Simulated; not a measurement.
# Sc2Si4, a composed functional: a self-consistent calculation at fixed positions

Program: an electronic-structure code (development build), plane waves with its own PAW datasets. The cell is strained, with displaced atoms. It was generated, and needn't be a real material.

## Input

Lengths are in Å, energies in eV and positions fractional. Keys for the starting density, mixing and convergence are left out.

```yaml
crystal:
  lattice:
    - [1.788829, 3.281732, -3.901253]
    - [-1.866713, 3.229409, -0.079683]
    - [2.015012, 3.217739, 3.955795]
  atoms:
    - { symbol: Sc, position: [0.977733, 0.006744, 0.954952] }
    - { symbol: Sc, position: [0.494212, 0.960192, 0.442112] }
    - { symbol: Si, position: [0.412735, 0.354994, 0.966392] }
    - { symbol: Si, position: [0.863552, 0.365876, 0.387243] }
    - { symbol: Si, position: [0.109216, 0.653193, 0.602044] }
    - { symbol: Si, position: [0.600643, 0.706335, 0.07162] }
kpoints:
  mp_grid: { grid: [4, 6, 4], shift: [0.5, 0.0, 0.5] }
magnetization:
  spin_polarized: false
scf:
  occupations: { method: gaussian, width: 0.0514 }
  lower_state_search: "off"
hamiltonian:
  pseudopotentials: { kind: paw }
  xc: { exchange: { rpbe: 0.64, b88: 0.36 }, correlation: pbe }
basis:
  ecutwfc: 420
```

## Result

- Free energy: -6834.8703 eV per cell, -1139.1451 eV per atom (its zero depends on the PAW datasets)
- Energy extrapolated to zero smearing: -6834.8674 eV per cell
- Valence electrons: 38
- k-points at the start of the run: 48
- Spin: not polarised

Electrons near each atom are the smooth valence density's integral over a sphere (radii in Å: Sc 1.40, Si 1.40). The spheres may overlap, only waves up to 11 Å⁻¹ are summed, and the values aren't ionic charges.

| Atom | Electrons |
|---|---|
| Sc 1 | 9.69 |
| Sc 2 | 9.84 |
| Si 3 | 4.20 |
| Si 4 | 4.07 |
| Si 5 | 3.73 |
| Si 6 | 4.49 |

Long-wave Fourier components of the smooth valence density, as its integral over the cell times exp(-iG·r), in electrons:

| h k l | d, Å | Re | Im |
|---|---|---|---|
| 0 0 1 | 5.130 | 1.08 | -1.46 |
| 1 0 0 | 4.926 | -0.74 | 1.42 |
| 1 0 -1 | 3.923 | 7.31 | -4.15 |
| 1 1 0 | 3.424 | 0.19 | -1.22 |
| 0 1 1 | 3.312 | 0.69 | -2.20 |
| 1 0 1 | 3.271 | 10.5 | 5.80 |
| 1 1 1 | 3.239 | 8.53 | 7.04 |
| 0 1 0 | 3.238 | 10.4 | 1.79 |
| 1 1 -1 | 2.571 | 11.9 | -1.52 |
| 0 0 2 | 2.565 | 9.88 | 6.36 |
| 2 1 0 | 2.519 | 12.1 | 2.83 |
| 0 1 2 | 2.478 | 8.27 | 6.91 |
| 1 0 -2 | 2.464 | 0.53 | 0.93 |
| 2 0 0 | 2.463 | 10.6 | 1.75 |

This state isn't known to be the ground state.
